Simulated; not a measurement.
# Eu2Ge2Cu2, PBE: a self-consistent calculation at fixed positions

Program: an electronic-structure code (development build), plane waves with its own PAW datasets. The cell is a known structure type with other elements put in, at an estimated volume. It was generated, and needn't be a real material.

## Input

Lengths are in Å, energies in eV and positions fractional. Keys for the starting density, mixing and convergence are left out.

```yaml
crystal:
  lattice:
    - [0.0, 4.18574436, 0.0]
    - [4.18574436, 0.0, 0.0]
    - [2.09287269, 2.09287269, -7.9634125]
  atoms:
    - { symbol: Eu, position: [0.3252, 0.3252, 0.3496], spin: -4.64 }
    - { symbol: Eu, position: [0.6748, 0.6748, 0.6504], spin: -4.64 }
    - { symbol: Ge, position: [0.1214, 0.1214, 0.7572], spin: 0.6 }
    - { symbol: Ge, position: [0.8786, 0.8786, 0.2428], spin: 0.6 }
    - { symbol: Cu, position: [0.0, 0.5, 0.0], spin: -0.33 }
    - { symbol: Cu, position: [0.5, 0.0, 0.0], spin: -0.33 }
kpoints:
  mp_grid: { grid: [5, 5, 3], shift: [0.0, 0.0, 0.0] }
magnetization:
  spin_polarized: true
scf:
  occupations: { method: fermi_dirac }
  lower_state_search: "off"
hamiltonian:
  pseudopotentials: { kind: paw }
  xc: pbe
basis:
  ecutwfc: 420
```

## Result

- Free energy: -39374.9150 eV per cell, -6562.4858 eV per atom (its zero depends on the PAW datasets)
- Valence electrons: 100
- Spin: collinear
- Total spin moment of the cell: about -14.1 μB

Electrons near each atom are the smooth valence density's integral over a sphere (radii in Å: Eu 1.40, Ge 1.40, Cu 1.40). The spheres may overlap, only waves up to 11 Å⁻¹ are summed, and the values aren't ionic charges. The spin moments are the program's own, from other spheres that don't overlap.

| Atom | Electrons | Spin moment, μB |
|---|---|---|
| Eu 1 | 14.80 | -6.71 |
| Eu 2 | 14.80 | -6.71 |
| Ge 3 | 12.84 | 0.02 |
| Ge 4 | 12.84 | 0.02 |
| Cu 5 | 18.19 | -0.01 |
| Cu 6 | 18.19 | -0.01 |

Long-wave Fourier components of the smooth valence density, as its integral over the cell times exp(-iG·r), in electrons:

| h k l | d, Å | Re | Im |
|---|---|---|---|
| 0 0 1 | 7.963 | 19.6 | 0.00 |
| 0 1 0 | 4.048 | 5.26 | 0.00 |
| 0 1 1 | 4.048 | 5.26 | 0.00 |
| 1 0 0 | 4.048 | 5.26 | 0.00 |
| 1 0 1 | 4.048 | 5.26 | 0.00 |
| 0 0 2 | 3.982 | 2.53 | 0.00 |
| 0 1 2 | 3.287 | 7.21 | 0.00 |
| 0 1 -1 | 3.287 | 7.21 | 0.00 |
| 1 0 2 | 3.287 | 7.21 | 0.00 |
| 1 0 -1 | 3.287 | 7.21 | 0.00 |
| 1 1 1 | 2.960 | 9.29 | 0.00 |
| 1 -1 0 | 2.960 | 9.28 | 0.00 |
| 1 1 0 | 2.774 | -37.8 | 0.00 |
| 1 1 2 | 2.774 | -37.8 | 0.00 |

This state isn't known to be the ground state.
